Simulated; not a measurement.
# O2SbBiF2Ca2, PBE: a self-consistent calculation at fixed positions

Program: an electronic-structure code (development build), plane waves with its own PAW datasets. The cell is a crystal's, with a point defect. It was generated, and needn't be a real material.

## Input

Lengths are in Å, energies in eV and positions fractional. Keys for the starting density, mixing and convergence are left out.

```yaml
crystal:
  lattice:
    - [2.645535, 2.640938, 0.003463]
    - [2.662146, -2.657549, 0.002514]
    - [-0.015156, -0.002407, -13.388694]
  atoms:
    - { symbol: O, position: [0.232052, 0.27432, 0.004646] }
    - { symbol: O, position: [0.735919, 0.76859, 0.019816] }
    - { symbol: Sb, position: [0.249041, 0.71358, 0.914314] }
    - { symbol: Bi, position: [0.757, 0.239504, 0.108055] }
    - { symbol: F, position: [0.276114, 0.265593, 0.490152] }
    - { symbol: F, position: [0.752239, 0.771101, 0.520682] }
    - { symbol: Ca, position: [0.166404, 0.779616, 0.610534] }
    - { symbol: Ca, position: [0.75584, 0.250324, 0.412978] }
kpoints:
  mp_grid: { grid: [5, 5, 2], shift: [0.5, 0.5, 0.5] }
magnetization:
  spin_polarized: false
scf:
  occupations: { method: fermi_dirac }
  lower_state_search: "off"
hamiltonian:
  pseudopotentials: { kind: paw }
  xc: pbe
basis:
  ecutwfc: 420
```

## Result

- Free energy: -25268.1114 eV per cell, -3158.5139 eV per atom (its zero depends on the PAW datasets)
- Energy extrapolated to zero smearing: -25268.0773 eV per cell
- Valence electrons: 76
- k-points at the start of the run: 25
- Spin: not polarised

Electrons near each atom are the smooth valence density's integral over a sphere (radii in Å: O 0.95, Sb 1.40, Bi 1.40, F 0.96, Ca 1.40). The spheres may overlap, only waves up to 11 Å⁻¹ are summed, and the values aren't ionic charges.

| Atom | Electrons |
|---|---|
| O 1 | 5.68 |
| O 2 | 5.67 |
| Sb 3 | 12.94 |
| Bi 4 | 12.77 |
| F 5 | 6.76 |
| F 6 | 6.78 |
| Ca 7 | 8.61 |
| Ca 8 | 8.59 |

Long-wave Fourier components of the smooth valence density, as its integral over the cell times exp(-iG·r), in electrons:

| h k l | d, Å | Re | Im |
|---|---|---|---|
| 0 0 1 | 13.389 | 6.17 | -0.90 |
| 0 0 2 | 6.694 | 38.4 | -4.38 |
| 0 0 3 | 4.463 | -3.29 | -0.33 |
| 0 1 0 | 3.762 | -0.48 | 0.30 |
| 1 0 0 | 3.738 | 3.22 | 0.27 |
| 0 1 -1 | 3.623 | 16.0 | 2.59 |
| 0 1 1 | 3.620 | -21.5 | 1.19 |
| 1 0 -1 | 3.602 | -18.3 | -4.45 |
| 1 0 1 | 3.599 | 15.7 | -0.83 |
| 0 0 4 | 3.347 | -2.79 | 2.84 |
| 0 1 -2 | 3.281 | 1.72 | 4.39 |
| 0 1 2 | 3.277 | -3.03 | -3.26 |
| 1 0 -2 | 3.266 | -9.20 | 2.11 |
| 1 0 2 | 3.261 | 9.27 | -4.12 |

This state isn't known to be the ground state.
